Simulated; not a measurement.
# Cr6N2, HSE06: a self-consistent calculation at fixed positions

Program: an electronic-structure code (development build), plane waves with its own PAW datasets. The cell is a known structure type with other elements put in, at an estimated volume. It was generated, and needn't be a real material.

## Input

Lengths are in Å, energies in eV and positions fractional. Keys for the starting density, mixing and convergence are left out.

```yaml
crystal:
  lattice:
    - [4.473922, 0.0, 0.0]
    - [0.0, 4.473922, 0.0]
    - [0.0, 0.0, 4.473922]
  atoms:
    - { symbol: Cr, position: [0.25, 0.0, 0.5] }
    - { symbol: Cr, position: [0.5, 0.75, 0.0] }
    - { symbol: Cr, position: [0.75, 0.0, 0.5] }
    - { symbol: Cr, position: [0.5, 0.25, 0.0] }
    - { symbol: Cr, position: [0.0, 0.5, 0.75] }
    - { symbol: Cr, position: [0.0, 0.5, 0.25] }
    - { symbol: "N", position: [0.0, 0.0, 0.0] }
    - { symbol: "N", position: [0.5, 0.5, 0.5] }
kpoints:
  mp_grid: { grid: [2, 2, 2], shift: [0, 0, 0] }
magnetization:
  spin_polarized: false
scf:
  occupations: { method: cold, width: 0.0212 }
hamiltonian:
  pseudopotentials: { kind: paw }
  xc: hse06
basis:
  ecutwfc: 420
```

## Result

The hybrid ran on the mesh above. Its free energy and density were then corrected to a 4×4×4 mesh, by adding the change that a PBE run showed between the two meshes.

- Free energy: -21013.4791 eV per cell, -2626.6849 eV per atom (its zero depends on the PAW datasets)
- Valence electrons: 94
- k-points at the start of the run: 4
- Spin: not polarised

Electrons near each atom are the smooth valence density's integral over a sphere (radii in Å: Cr 1.40, N 1.02). The spheres may overlap, only waves up to 11 Å⁻¹ are summed, and the values aren't ionic charges.

| Atom | Electrons |
|---|---|
| Cr 1 | 13.76 |
| Cr 2 | 13.76 |
| Cr 3 | 13.76 |
| Cr 4 | 13.76 |
| Cr 5 | 13.76 |
| Cr 6 | 13.76 |
| N 7 | 4.53 |
| N 8 | 4.53 |

Long-wave Fourier components of the smooth valence density, as its integral over the cell times exp(-iG·r), in electrons:

| h k l | d, Å | Re | Im |
|---|---|---|---|
| 0 1 1 | 3.163 | -12.6 | 0.00 |
| 0 1 -1 | 3.163 | -12.6 | 0.00 |
| 1 0 1 | 3.163 | -12.6 | 0.00 |
| 1 0 -1 | 3.163 | -12.6 | 0.00 |
| 1 1 0 | 3.163 | -12.6 | 0.00 |
| 1 -1 0 | 3.163 | -12.6 | 0.00 |
| 0 0 2 | 2.237 | 19.8 | 0.00 |
| 0 2 0 | 2.237 | 19.8 | 0.00 |
| 2 0 0 | 2.237 | 19.8 | 0.00 |
| 0 1 2 | 2.001 | 26.0 | 0.00 |
| 0 1 -2 | 2.001 | 26.0 | 0.00 |
| 0 2 1 | 2.001 | -26.0 | 0.00 |
| 0 2 -1 | 2.001 | -26.0 | 0.00 |
| 1 0 2 | 2.001 | -26.0 | 0.00 |

This state isn't known to be the ground state.
